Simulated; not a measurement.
# Sn6Ta3, r2SCAN: a self-consistent calculation at fixed positions

Program: an electronic-structure code (development build), plane waves with its own PAW datasets. The cell is a slab in vacuum. It was generated, and needn't be a real material.

## Input

Lengths are in Å, energies in eV and positions fractional. Keys for the starting density, mixing and convergence are left out.

```yaml
crystal:
  lattice:
    - [7.356119, 0.0, 0.0]
    - [-0.017824, 5.39392, 0.0]
    - [0.0, 0.0, 20.91719181]
  atoms:
    - { symbol: Sn, position: [0.507505, 0.281424, 0.44893707] }
    - { symbol: Sn, position: [0.842334, 0.035431, 0.48282639] }
    - { symbol: Sn, position: [0.169727, 0.779402, 0.43625405] }
    - { symbol: Sn, position: [0.516278, 0.309697, 0.59261069] }
    - { symbol: Sn, position: [0.818303, 0.508613, 0.54704371] }
    - { symbol: Sn, position: [0.152831, 0.797611, 0.5936357] }
    - { symbol: Ta, position: [0.507819, 0.778713, 0.51377464] }
    - { symbol: Ta, position: [0.850773, 0.585416, 0.4063643] }
    - { symbol: Ta, position: [0.167901, 0.314578, 0.51133515] }
kpoints:
  mp_grid: { grid: [3, 4, 1], shift: [0.5, 0.5, 0.0] }
magnetization:
  spin_polarized: false
scf:
  occupations: { method: fermi_dirac, width: 0.0234 }
  lower_state_search: "off"
hamiltonian:
  pseudopotentials: { kind: paw }
  xc: r2scan
efield:
  axis: 3
  dipole_correction: true
basis:
  ecutwfc: 500
```

## Result

- Free energy: -66055.3708 eV per cell, -7339.4856 eV per atom (its zero depends on the PAW datasets)
- Energy extrapolated to zero smearing: -66055.3618 eV per cell
- Valence electrons: 123
- k-points at the start of the run: 6
- Spin: not polarised

Electrons near each atom are the smooth valence density's integral over a sphere (radii in Å: Sn 1.40, Ta 1.40). The spheres may overlap, only waves up to 11 Å⁻¹ are summed, and the values aren't ionic charges.

| Atom | Electrons |
|---|---|
| Sn 1 | 12.34 |
| Sn 2 | 12.40 |
| Sn 3 | 12.35 |
| Sn 4 | 12.27 |
| Sn 5 | 12.45 |
| Sn 6 | 12.13 |
| Ta 7 | 10.97 |
| Ta 8 | 10.95 |
| Ta 9 | 10.95 |

Long-wave Fourier components of the smooth valence density, as its integral over the cell times exp(-iG·r), in electrons:

| h k l | d, Å | Re | Im |
|---|---|---|---|
| 0 0 1 | 20.917 | -112 | 3.00 |
| 0 0 2 | 10.459 | 82.9 | -4.08 |
| 1 0 0 | 7.356 | 1.28 | 2.19 |
| 0 0 3 | 6.972 | -46.4 | 2.39 |
| 1 0 1 | 6.939 | 3.31 | -7.23 |
| 1 0 -1 | 6.939 | -5.17 | 2.19 |
| 1 0 2 | 6.017 | -5.82 | 10.5 |
| 1 0 -2 | 6.017 | 5.96 | -3.78 |
| 0 1 0 | 5.394 | -12.1 | 4.28 |
| 0 0 4 | 5.229 | 13.8 | 1.39 |
| 0 1 1 | 5.223 | 12.9 | -3.36 |
| 0 1 -1 | 5.223 | 7.25 | -2.54 |
| 1 0 3 | 5.060 | 4.64 | -10.6 |
| 1 0 -3 | 5.060 | -3.00 | 1.85 |

This state isn't known to be the ground state.
